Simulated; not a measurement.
# Mn2Au2Sb2, a composed functional: a self-consistent calculation at fixed positions

Program: an electronic-structure code (development build), plane waves with its own PAW datasets. The cell is a slab in vacuum. It was generated, and needn't be a real material.

## Input

Lengths are in Å, energies in eV and positions fractional. Keys for the starting density, mixing and convergence are left out.

```yaml
crystal:
  lattice:
    - [4.452239, 0.0, 0.0]
    - [2.227822, -3.840281, 0.0]
    - [0.0, 0.0, 17.883836]
  atoms:
    - { symbol: Mn, position: [0.781649, 0.71123, 0.144137] }
    - { symbol: Mn, position: [0.067454, 0.104262, 0.36727] }
    - { symbol: Au, position: [0.435411, 0.460875, 0.100727] }
    - { symbol: Au, position: [0.76847, 0.718134, 0.310349] }
    - { symbol: Sb, position: [0.060358, 0.150311, 0.046475] }
    - { symbol: Sb, position: [0.473007, 0.42637, 0.245755] }
kpoints:
  mp_grid: { grid: [5, 5, 1], shift: [0.0, 0.5, 0.0] }
magnetization:
  spin_polarized: false
scf:
  occupations: { method: fermi_dirac, width: 0.0645 }
  lower_state_search: "off"
hamiltonian:
  pseudopotentials: { kind: paw }
  xc: { exchange: b88, correlation: pbe }
basis:
  ecutwfc: 420
```

## Result

- Free energy: -47195.4031 eV per cell, -7865.9005 eV per atom (its zero depends on the PAW datasets)
- Energy extrapolated to zero smearing: -47195.2250 eV per cell
- Valence electrons: 98
- k-points at the start of the run: 13
- Spin: not polarised

Electrons near each atom are the smooth valence density's integral over a sphere (radii in Å: Mn 1.40, Au 1.40, Sb 1.40). The spheres may overlap, only waves up to 11 Å⁻¹ are summed, and the values aren't ionic charges.

| Atom | Electrons |
|---|---|
| Mn 1 | 14.30 |
| Mn 2 | 13.94 |
| Au 3 | 18.12 |
| Au 4 | 17.93 |
| Sb 5 | 13.09 |
| Sb 6 | 13.13 |

Long-wave Fourier components of the smooth valence density, as its integral over the cell times exp(-iG·r), in electrons:

| h k l | d, Å | Re | Im |
|---|---|---|---|
| 0 0 1 | 17.884 | 21.9 | -70.0 |
| 0 0 2 | 8.942 | -14.7 | -12.8 |
| 0 0 3 | 5.961 | 15.5 | -19.4 |
| 0 0 4 | 4.471 | -19.0 | -29.8 |
| 1 1 0 | 3.853 | 1.95 | -7.65 |
| 1 0 0 | 3.851 | 1.26 | 9.50 |
| 0 1 0 | 3.840 | -13.2 | 1.38 |
| 1 1 1 | 3.766 | 4.77 | 6.49 |
| 1 1 -1 | 3.766 | 6.73 | 1.83 |
| 1 0 1 | 3.765 | 4.68 | 0.76 |
| 1 0 -1 | 3.765 | -19.6 | -6.75 |
| 0 1 1 | 3.755 | -4.90 | 9.22 |
| 0 1 -1 | 3.755 | -19.2 | -17.6 |
| 0 0 5 | 3.577 | -19.9 | 5.72 |

This state isn't known to be the ground state.
